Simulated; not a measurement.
# Pd2Te2, HSE06: a self-consistent calculation at fixed positions

Program: an electronic-structure code (development build), plane waves with its own PAW datasets. The cell is a known structure type with other elements put in, at an estimated volume. It was generated, and needn't be a real material.

## Input

Lengths are in Å, energies in eV and positions fractional. Keys for the starting density, mixing and convergence are left out.

```yaml
crystal:
  lattice:
    - [4.15820268, 0.0, 0.0]
    - [-2.07910134, 3.60111248, 0.0]
    - [0.0, 0.0, 6.732377]
  atoms:
    - { symbol: Pd, position: [0.0, 0.0, 0.0], spin: 1.0 }
    - { symbol: Pd, position: [0.0, 0.0, 0.5], spin: 1.0 }
    - { symbol: Te, position: [0.3333, 0.6667, 0.25], spin: 0.0 }
    - { symbol: Te, position: [0.6666, 0.3333, 0.75], spin: 0.0 }
kpoints:
  mp_grid: { grid: [3, 3, 2], shift: [0, 0, 0] }
magnetization:
  spin_polarized: true
scf:
  occupations: { method: fermi_dirac }
hamiltonian:
  pseudopotentials: { kind: paw }
  xc: hse06
basis:
  ecutwfc: 420
```

## Result

The hybrid ran on the mesh above. Its free energy and density were then corrected to a 5×5×3 mesh, by adding the change that a PBE run showed between the two meshes.

- Free energy: -27920.0570 eV per cell, -6980.0143 eV per atom (its zero depends on the PAW datasets)
- Valence electrons: 68
- k-points at the start of the run: 8
- Spin: collinear, with every site's spin moment under 0.01 μB

Electrons near each atom are the smooth valence density's integral over a sphere (radii in Å: Pd 1.40, Te 1.40). The spheres may overlap, only waves up to 11 Å⁻¹ are summed, and the values aren't ionic charges.

| Atom | Electrons |
|---|---|
| Pd 1 | 17.11 |
| Pd 2 | 17.11 |
| Te 3 | 13.93 |
| Te 4 | 13.93 |

Long-wave Fourier components of the smooth valence density, as its integral over the cell times exp(-iG·r), in electrons:

| h k l | d, Å | Re | Im |
|---|---|---|---|
| 0 1 0 | 3.601 | 15.7 | 0.00 |
| 1 0 0 | 3.601 | 15.7 | 0.00 |
| 1 -1 0 | 3.601 | 15.7 | 0.00 |
| 0 0 2 | 3.366 | 4.93 | 0.00 |
| 0 1 1 | 3.175 | 16.9 | 0.00 |
| 0 1 -1 | 3.175 | -16.9 | 0.00 |
| 1 0 1 | 3.175 | -16.9 | -0.01 |
| 1 0 -1 | 3.175 | 16.9 | 0.01 |
| 1 -1 1 | 3.175 | 16.9 | 0.01 |
| 1 -1 -1 | 3.175 | -16.9 | -0.01 |
| 0 1 2 | 2.459 | 27.0 | 0.00 |
| 0 1 -2 | 2.459 | 27.0 | 0.00 |
| 1 0 2 | 2.459 | 27.0 | 0.00 |
| 1 0 -2 | 2.459 | 27.0 | 0.00 |

This state isn't known to be the ground state.
